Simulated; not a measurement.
# C4Rb4Pd2, PBE: a self-consistent calculation at fixed positions

Program: an electronic-structure code (development build), plane waves with its own PAW datasets. The cell is a slab in vacuum. It was generated, and needn't be a real material.

## Input

Lengths are in Å, energies in eV and positions fractional. Keys for the starting density, mixing and convergence are left out.

```yaml
crystal:
  lattice:
    - [5.207377, 0.0, 0.0]
    - [-0.180175, 5.452556, 0.0]
    - [0.0, 0.0, 22.131321]
  atoms:
    - { symbol: C, position: [0.37107, 0.080124, 0.041035] }
    - { symbol: C, position: [0.380608, 0.599705, 0.253988] }
    - { symbol: C, position: [0.647472, 0.07779, 0.032153] }
    - { symbol: C, position: [0.647895, 0.566604, 0.25039] }
    - { symbol: Rb, position: [0.292395, 0.583074, 0.108367] }
    - { symbol: Rb, position: [0.299178, 0.057019, 0.323507] }
    - { symbol: Rb, position: [0.742295, 0.06217, 0.179599] }
    - { symbol: Rb, position: [0.766835, 0.571859, 0.396199] }
    - { symbol: Pd, position: [0.998553, 0.094622, 0.039917] }
    - { symbol: Pd, position: [0.018014, 0.574299, 0.253571] }
kpoints:
  mp_grid: { grid: [4, 4, 1], shift: [0.0, 0.0, 0.0] }
magnetization:
  spin_polarized: false
scf:
  occupations: { method: fermi_dirac }
  lower_state_search: "off"
hamiltonian:
  pseudopotentials: { kind: paw }
  xc: pbe
basis:
  ecutwfc: 420
```

## Result

- Free energy: -28014.3460 eV per cell, -2801.4346 eV per atom (its zero depends on the PAW datasets)
- Energy extrapolated to zero smearing: -28014.2944 eV per cell
- Valence electrons: 88
- k-points at the start of the run: 10
- Spin: not polarised

Electrons near each atom are the smooth valence density's integral over a sphere (radii in Å: C 1.06, Rb 1.40, Pd 1.40). The spheres may overlap, only waves up to 11 Å⁻¹ are summed, and the values aren't ionic charges.

| Atom | Electrons |
|---|---|
| C 1 | 3.87 |
| C 2 | 4.04 |
| C 3 | 3.95 |
| C 4 | 4.00 |
| Rb 5 | 7.46 |
| Rb 6 | 7.46 |
| Rb 7 | 7.47 |
| Rb 8 | 7.44 |
| Pd 9 | 17.68 |
| Pd 10 | 17.75 |

Long-wave Fourier components of the smooth valence density, as its integral over the cell times exp(-iG·r), in electrons:

| h k l | d, Å | Re | Im |
|---|---|---|---|
| 0 0 1 | 22.131 | 24.3 | -58.7 |
| 0 0 2 | 11.066 | -9.37 | -10.7 |
| 0 0 3 | 7.377 | 18.9 | -2.38 |
| 0 0 4 | 5.533 | 20.0 | -19.7 |
| 0 1 0 | 5.453 | -0.36 | -0.15 |
| 0 1 1 | 5.294 | 25.7 | -0.08 |
| 0 1 -1 | 5.294 | 11.7 | -23.0 |
| 1 0 0 | 5.205 | 18.6 | -0.49 |
| 1 0 1 | 5.066 | 8.17 | -14.8 |
| 1 0 -1 | 5.066 | 10.3 | 6.99 |
| 0 1 2 | 4.891 | 20.0 | -25.5 |
| 0 1 -2 | 4.891 | 31.1 | -6.82 |
| 1 0 2 | 4.710 | -2.18 | -2.12 |
| 1 0 -2 | 4.710 | 2.20 | 5.58 |

This state isn't known to be the ground state.
